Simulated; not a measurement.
# Cl12Ir4, a composed functional: a self-consistent calculation at fixed positions

Program: an electronic-structure code (development build), plane waves with its own PAW datasets. The cell is strained, with displaced atoms. It was generated, and needn't be a real material.

## Input

Lengths are in Å, energies in eV and positions fractional. Keys for the starting density, mixing and convergence are left out.

```yaml
crystal:
  lattice:
    - [-3.5835, 4.904783, -0.023771]
    - [3.526781, -0.090633, 10.298739]
    - [3.363108, 4.748644, 0.011932]
  atoms:
    - { symbol: Cl, position: [0.261308, 0.069783, 0.469212] }
    - { symbol: Cl, position: [0.799685, 0.086373, 0.986094] }
    - { symbol: Cl, position: [0.951159, 0.417728, 0.803017] }
    - { symbol: Cl, position: [0.454544, 0.427741, 0.257951] }
    - { symbol: Cl, position: [0.753479, 0.930989, 0.574128] }
    - { symbol: Cl, position: [0.187675, 0.942014, 0.020379] }
    - { symbol: Cl, position: [0.004696, 0.564648, 0.218294] }
    - { symbol: Cl, position: [0.551114, 0.577947, 0.727619] }
    - { symbol: Ir, position: [0.040758, 0.073791, 0.220095] }
    - { symbol: Ir, position: [0.199337, 0.418397, 0.05215] }
    - { symbol: Ir, position: [0.959354, 0.932878, 0.790728] }
    - { symbol: Ir, position: [0.790083, 0.589205, 0.933006] }
    - { symbol: Cl, position: [0.341883, 0.244062, 0.8999] }
    - { symbol: Cl, position: [0.918564, 0.254075, 0.334271] }
    - { symbol: Cl, position: [0.661946, 0.747938, 0.10291] }
    - { symbol: Cl, position: [0.080751, 0.745912, 0.672398] }
kpoints:
  mp_grid: { grid: [3, 2, 4], shift: [0.0, 0.0, 0.0] }
magnetization:
  spin_polarized: false
scf:
  occupations: { method: fermi_dirac }
  lower_state_search: "off"
hamiltonian:
  pseudopotentials: { kind: paw }
  xc: { exchange: r2scan, correlation: pbe }
basis:
  ecutwfc: 500
```

## Result

- Free energy: -60799.5504 eV per cell, -3799.9719 eV per atom (its zero depends on the PAW datasets)
- Energy extrapolated to zero smearing: -60799.5503 eV per cell
- Valence electrons: 152
- k-points at the start of the run: 14
- Spin: not polarised

Electrons near each atom are the smooth valence density's integral over a sphere (radii in Å: Cl 1.28, Ir 1.40). The spheres may overlap, only waves up to 11 Å⁻¹ are summed, and the values aren't ionic charges.

| Atom | Electrons |
|---|---|
| Cl 1 | 6.52 |
| Cl 2 | 6.36 |
| Cl 3 | 6.30 |
| Cl 4 | 6.41 |
| Cl 5 | 6.74 |
| Cl 6 | 6.62 |
| Cl 7 | 6.33 |
| Cl 8 | 6.48 |
| Ir 9 | 16.46 |
| Ir 10 | 16.23 |
| Ir 11 | 16.65 |
| Ir 12 | 16.46 |
| Cl 13 | 6.32 |
| Cl 14 | 6.49 |
| Cl 15 | 6.37 |
| Cl 16 | 6.51 |

Long-wave Fourier components of the smooth valence density, as its integral over the cell times exp(-iG·r), in electrons:

| h k l | d, Å | Re | Im |
|---|---|---|---|
| 0 1 0 | 10.280 | 1.42 | -1.48 |
| 1 -1 0 | 5.560 | 42.5 | -0.63 |
| 1 0 0 | 5.532 | 43.2 | 2.24 |
| 0 1 1 | 5.338 | -39.1 | 0.27 |
| 0 0 1 | 5.319 | 38.2 | 1.99 |
| 0 2 0 | 5.140 | 35.3 | -2.61 |
| 1 0 1 | 4.823 | -4.30 | 0.42 |
| 1 -2 0 | 4.430 | 1.38 | -2.40 |
| 1 1 0 | 4.388 | -0.94 | -2.66 |
| 1 -1 1 | 4.370 | 28.5 | 1.53 |
| 1 1 1 | 4.363 | -25.2 | -0.07 |
| 0 2 1 | 4.312 | 1.11 | 0.36 |
| 0 1 -1 | 4.283 | 3.14 | -1.36 |
| 1 -2 1 | 3.521 | -4.30 | -2.02 |

This state isn't known to be the ground state.
